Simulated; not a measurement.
# Li4O6C2, RPBE: a self-consistent calculation at fixed positions

Program: an electronic-structure code (development build), plane waves with its own PAW datasets. The cell matches entry 2310703 of the Crystallography Open Database, at 1.019 times its volume per atom.

## Input

Lengths are in Å, energies in eV and positions fractional. Keys for the starting density, mixing and convergence are left out.

```yaml
crystal:
  lattice:
    - [4.221711, 2.515918, 0.0]
    - [4.221711, -2.515918, 0.0]
    - [2.591647, 0.0, -5.686841]
  atoms:
    - { symbol: Li, position: [0.653, 0.753, 0.16] }
    - { symbol: Li, position: [0.247, 0.347, 0.34] }
    - { symbol: Li, position: [0.347, 0.247, 0.84] }
    - { symbol: Li, position: [0.753, 0.653, 0.66] }
    - { symbol: O, position: [0.078, 0.212, 0.68] }
    - { symbol: O, position: [0.788, 0.922, 0.82] }
    - { symbol: O, position: [0.922, 0.788, 0.32] }
    - { symbol: O, position: [0.212, 0.078, 0.18] }
    - { symbol: C, position: [0.057, 0.943, 0.75] }
    - { symbol: C, position: [0.943, 0.057, 0.25] }
    - { symbol: O, position: [0.313, 0.687, 0.75] }
    - { symbol: O, position: [0.687, 0.313, 0.25] }
kpoints:
  mp_grid: { grid: [4, 4, 3], shift: [0.5, 0.5, 0.0] }
magnetization:
  spin_polarized: false
scf:
  occupations: { method: fermi_dirac }
  lower_state_search: "off"
hamiltonian:
  pseudopotentials: { kind: paw }
  xc: rpbe
basis:
  ecutwfc: 420
```

## Result

- Free energy: -4749.4374 eV per cell, -395.7864 eV per atom (its zero depends on the PAW datasets)
- Energy extrapolated to zero smearing: -4749.4374 eV per cell
- Valence electrons: 56
- k-points at the start of the run: 16
- Spin: not polarised

Electrons near each atom are the smooth valence density's integral over a sphere (radii in Å: Li 1.40, O 0.95, C 1.06). The spheres may overlap, only waves up to 11 Å⁻¹ are summed, and the values aren't ionic charges.

| Atom | Electrons |
|---|---|
| Li 1 | 3.45 |
| Li 2 | 3.45 |
| Li 3 | 3.45 |
| Li 4 | 3.45 |
| O 5 | 6.03 |
| O 6 | 6.03 |
| O 7 | 6.03 |
| O 8 | 6.03 |
| C 9 | 6.03 |
| C 10 | 6.03 |
| O 11 | 5.98 |
| O 12 | 5.98 |

Long-wave Fourier components of the smooth valence density, as its integral over the cell times exp(-iG·r), in electrons:

| h k l | d, Å | Re | Im |
|---|---|---|---|
| 0 1 0 | 4.209 | 10.2 | 0.00 |
| 1 0 0 | 4.209 | 10.2 | 0.00 |
| 1 1 0 | 3.842 | 3.07 | 0.00 |
| 0 1 1 | 3.824 | -1.78 | 0.00 |
| 1 0 1 | 3.824 | 1.78 | 0.00 |
| 0 1 -1 | 3.067 | 8.85 | 0.00 |
| 1 0 -1 | 3.067 | -8.85 | 0.00 |
| 1 1 2 | 2.942 | -24.6 | 0.00 |
| 0 0 2 | 2.843 | -26.8 | 0.00 |
| 1 0 2 | 2.652 | -8.54 | 0.00 |
| 0 1 2 | 2.652 | -8.54 | 0.00 |
| 1 -1 0 | 2.516 | 12.8 | 0.00 |
| 1 2 1 | 2.455 | -14.5 | 0.00 |
| 2 1 1 | 2.455 | 14.5 | 0.00 |

This state isn't known to be the ground state.
